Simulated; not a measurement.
# Br4S4, r2SCAN: a self-consistent calculation at fixed positions

Program: an electronic-structure code (development build), plane waves with its own PAW datasets. The cell is a crystal's, with a point defect. It was generated, and needn't be a real material.

## Input

Lengths are in Å, energies in eV and positions fractional. Keys for the starting density, mixing and convergence are left out.

```yaml
crystal:
  lattice:
    - [-13.563509, 0.450119, -0.249885]
    - [0.161826, -3.235228, 2.506608]
    - [-0.064669, 3.330057, 2.629335]
  atoms:
    - { symbol: Br, position: [0.840195, 0.962901, 0.081212] }
    - { symbol: S, position: [0.175216, 0.060346, 0.95721] }
    - { symbol: Br, position: [0.667926, 0.469185, 0.544791] }
    - { symbol: Br, position: [0.341935, 0.57515, 0.450775] }
    - { symbol: S, position: [0.959455, 0.184712, 0.414943] }
    - { symbol: S, position: [0.047392, 0.402555, 0.22066] }
    - { symbol: Br, position: [0.5529, 0.674122, 0.90823] }
    - { symbol: S, position: [0.444746, 0.926579, 0.718188] }
kpoints:
  mp_grid: { grid: [2, 5, 5], shift: [0.0, 0.5, 0.0] }
magnetization:
  spin_polarized: false
scf:
  occupations: { method: cold, width: 0.0178 }
  lower_state_search: "off"
hamiltonian:
  pseudopotentials: { kind: paw }
  xc: r2scan
basis:
  ecutwfc: 500
```

## Result

- Free energy: -14790.1211 eV per cell, -1848.7651 eV per atom (its zero depends on the PAW datasets)
- Energy extrapolated to zero smearing: -14790.1210 eV per cell
- Valence electrons: 52
- k-points at the start of the run: 26
- Spin: not polarised

Electrons near each atom are the smooth valence density's integral over a sphere (radii in Å: Br 1.40, S 1.32). The spheres may overlap, only waves up to 11 Å⁻¹ are summed, and the values aren't ionic charges.

| Atom | Electrons |
|---|---|
| Br 1 | 6.17 |
| S 2 | 4.98 |
| Br 3 | 6.13 |
| Br 4 | 6.17 |
| S 5 | 5.93 |
| S 6 | 5.76 |
| Br 7 | 6.32 |
| S 8 | 5.50 |

Long-wave Fourier components of the smooth valence density, as the integral over the cell of the density times exp(-iG·r), in electrons:

| h k l | d, Å | Re | Im |
|---|---|---|---|
| 1 0 0 | 13.532 | -1.29 | 0.66 |
| 2 0 0 | 6.766 | 5.98 | 0.74 |
| 3 0 0 | 4.511 | 1.33 | 0.38 |
| 0 0 1 | 4.118 | -0.52 | -0.84 |
| 0 1 0 | 3.965 | -0.32 | 0.45 |
| 1 0 1 | 3.952 | 3.23 | -11.0 |
| 1 0 -1 | 3.927 | 2.28 | 10.9 |
| 1 -1 0 | 3.881 | 4.98 | 9.92 |
| 1 1 0 | 3.733 | 4.41 | -10.6 |
| 2 0 1 | 3.536 | 2.21 | -3.45 |
| 2 -1 0 | 3.533 | 2.02 | 6.08 |
| 2 0 -1 | 3.499 | -2.59 | -3.45 |
| 4 0 0 | 3.383 | -2.95 | 0.37 |
| 2 1 0 | 3.318 | -2.50 | 4.70 |

This state isn't known to be the ground state.
